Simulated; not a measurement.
# Li4Si2O6, r2SCAN: a self-consistent calculation at fixed positions

Program: an electronic-structure code (development build), plane waves with its own PAW datasets. The cell is disordered. It was generated, and needn't be a real material.

## Input

Lengths are in Å, energies in eV and positions fractional. Keys for the starting density, mixing and convergence are left out.

```yaml
crystal:
  lattice:
    - [5.771106, -1.094758, 1.231]
    - [0.62733, 4.884528, -0.531216]
    - [-0.508205, -0.110829, 4.59756]
  atoms:
    - { symbol: Li, position: [0.395978, 0.436195, 0.390172] }
    - { symbol: Li, position: [0.957078, 0.740815, 0.374612] }
    - { symbol: Li, position: [0.748115, 0.518731, 0.904268] }
    - { symbol: Li, position: [0.282056, 0.19295, 0.868926] }
    - { symbol: Si, position: [0.650394, 0.058826, 0.087345] }
    - { symbol: Si, position: [0.348737, 0.712307, 0.976643] }
    - { symbol: O, position: [0.598935, 0.779934, 0.628036] }
    - { symbol: O, position: [0.999787, 0.87068, 0.855577] }
    - { symbol: O, position: [0.852609, 0.105874, 0.690936] }
    - { symbol: O, position: [0.040564, 0.38641, 0.586713] }
    - { symbol: O, position: [0.321722, 0.909736, 0.444602] }
    - { symbol: O, position: [0.585266, 0.124332, 0.550097] }
kpoints:
  mp_grid: { grid: [3, 4, 4], shift: [0.0, 0.5, 0.0] }
magnetization:
  spin_polarized: false
scf:
  occupations: { method: gaussian, width: 0.1469 }
  lower_state_search: "off"
hamiltonian:
  pseudopotentials: { kind: paw }
  xc: r2scan
basis:
  ecutwfc: 500
```

## Result

- Free energy: -5495.1566 eV per cell, -457.9297 eV per atom (its zero depends on the PAW datasets)
- Energy extrapolated to zero smearing: -5495.1252 eV per cell
- Valence electrons: 56
- k-points at the start of the run: 24
- Spin: not polarised

Electrons near each atom are the smooth valence density's integral over a sphere (radii in Å: Li 1.40, Si 1.40, O 0.95). The spheres may overlap, only waves up to 11 Å⁻¹ are summed, and the values aren't ionic charges.

| Atom | Electrons |
|---|---|
| Li 1 | 2.85 |
| Li 2 | 2.68 |
| Li 3 | 2.92 |
| Li 4 | 2.90 |
| Si 5 | 3.13 |
| Si 6 | 3.11 |
| O 7 | 5.51 |
| O 8 | 5.45 |
| O 9 | 5.41 |
| O 10 | 5.40 |
| O 11 | 5.47 |
| O 12 | 5.47 |

Long-wave Fourier components of the smooth valence density, as the integral over the cell of the density times exp(-iG·r), in electrons:

| h k l | d, Å | Re | Im |
|---|---|---|---|
| 1 0 0 | 5.957 | -0.77 | 3.10 |
| 0 1 0 | 4.891 | 10.9 | 2.52 |
| 0 0 1 | 4.559 | -12.7 | 14.5 |
| 1 -1 0 | 3.909 | -4.38 | 3.53 |
| 1 0 1 | 3.793 | -2.29 | 5.72 |
| 1 1 0 | 3.663 | -1.40 | 1.24 |
| 0 1 -1 | 3.589 | -4.42 | -1.75 |
| 1 0 -1 | 3.469 | 10.8 | -4.99 |
| 1 -1 1 | 3.254 | 2.86 | -3.54 |
| 0 1 1 | 3.128 | -0.98 | 6.14 |
| 2 0 0 | 2.978 | 5.92 | 0.70 |
| 1 1 -1 | 2.921 | 4.61 | 2.01 |
| 1 1 1 | 2.793 | 5.83 | 1.48 |
| 1 -1 -1 | 2.746 | 13.6 | -8.44 |

This state isn't known to be the ground state.
